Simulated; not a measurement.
# Ag2Co2S4, PBE: a self-consistent calculation at fixed positions

Program: an electronic-structure code (development build), plane waves with its own PAW datasets. The cell is a known structure type with other elements put in, at an estimated volume. It was generated, and needn't be a real material.

## Input

Lengths are in Å, energies in eV and positions fractional. Keys for the starting density, mixing and convergence are left out.

```yaml
crystal:
  lattice:
    - [0.0, 5.01744378, 0.0]
    - [5.01744378, 0.0, 0.0]
    - [2.5087214, 2.5087214, -5.52846194]
  atoms:
    - { symbol: Ag, position: [0.02, 0.02, 0.96], spin: 0.0 }
    - { symbol: Ag, position: [0.77, 0.27, 0.46], spin: 0.0 }
    - { symbol: Co, position: [0.52, 0.52, 0.96], spin: 3.0 }
    - { symbol: Co, position: [0.27, 0.77, 0.46], spin: 3.0 }
    - { symbol: S, position: [0.21, 0.21, 0.58], spin: 0.0 }
    - { symbol: S, position: [0.96, 0.46, 0.08], spin: 0.0 }
    - { symbol: S, position: [0.75, 0.75, 0.5], spin: 0.0 }
    - { symbol: S, position: [0.5, 0.0, 0.0], spin: 0.0 }
kpoints:
  mp_grid: { grid: [4, 4, 3], shift: [0.0, 0.0, 0.0] }
magnetization:
  spin_polarized: true
  magnetic_field: 4.03
scf:
  occupations: { method: tetrahedron }
hamiltonian:
  pseudopotentials: { kind: paw }
  xc: pbe
basis:
  ecutwfc: 420
```

## Result

- Free energy: -29038.2822 eV per cell, -3629.7853 eV per atom (its zero depends on the PAW datasets)
- Valence electrons: 96
- k-points at the start of the run: 17
- Spin: collinear
- Total spin moment of the cell: about 4.7 μB

Electrons near each atom are the smooth valence density's integral over a sphere (radii in Å: Ag 1.40, Co 1.39, S 1.32). The spheres may overlap, only waves up to 11 Å⁻¹ are summed, and the values aren't ionic charges. The spin moments are the program's own, from other spheres that don't overlap.

| Atom | Electrons | Spin moment, μB |
|---|---|---|
| Ag 1 | 18.38 | 0.00 |
| Ag 2 | 18.38 | 0.00 |
| Co 3 | 16.09 | 2.09 |
| Co 4 | 16.09 | 2.09 |
| S 5 | 5.56 | 0.03 |
| S 6 | 5.56 | 0.03 |
| S 7 | 5.32 | 0.10 |
| S 8 | 5.32 | 0.10 |

Long-wave Fourier components of the smooth valence density, as its integral over the cell times exp(-iG·r), in electrons:

| h k l | d, Å | Re | Im |
|---|---|---|---|
| 0 1 0 | 4.569 | 2.05 | -2.05 |
| 0 1 1 | 4.569 | 2.05 | 2.05 |
| 1 0 0 | 4.569 | 2.05 | 2.05 |
| 1 0 1 | 4.569 | 2.05 | -2.05 |
| 1 1 2 | 2.986 | 38.7 | 15.1 |
| 1 -1 1 | 2.986 | 38.7 | 15.1 |
| 1 -1 -1 | 2.986 | 38.7 | -15.1 |
| 1 1 0 | 2.986 | 38.7 | -15.1 |
| 0 1 2 | 2.970 | -1.04 | 2.41 |
| 0 1 -1 | 2.970 | -1.04 | -2.41 |
| 1 0 2 | 2.970 | -2.41 | -1.04 |
| 1 0 -1 | 2.970 | -2.41 | 1.04 |
| 0 0 2 | 2.764 | 48.5 | 19.3 |
| 0 2 1 | 2.509 | 51.2 | 0.00 |

This state isn't known to be the ground state.
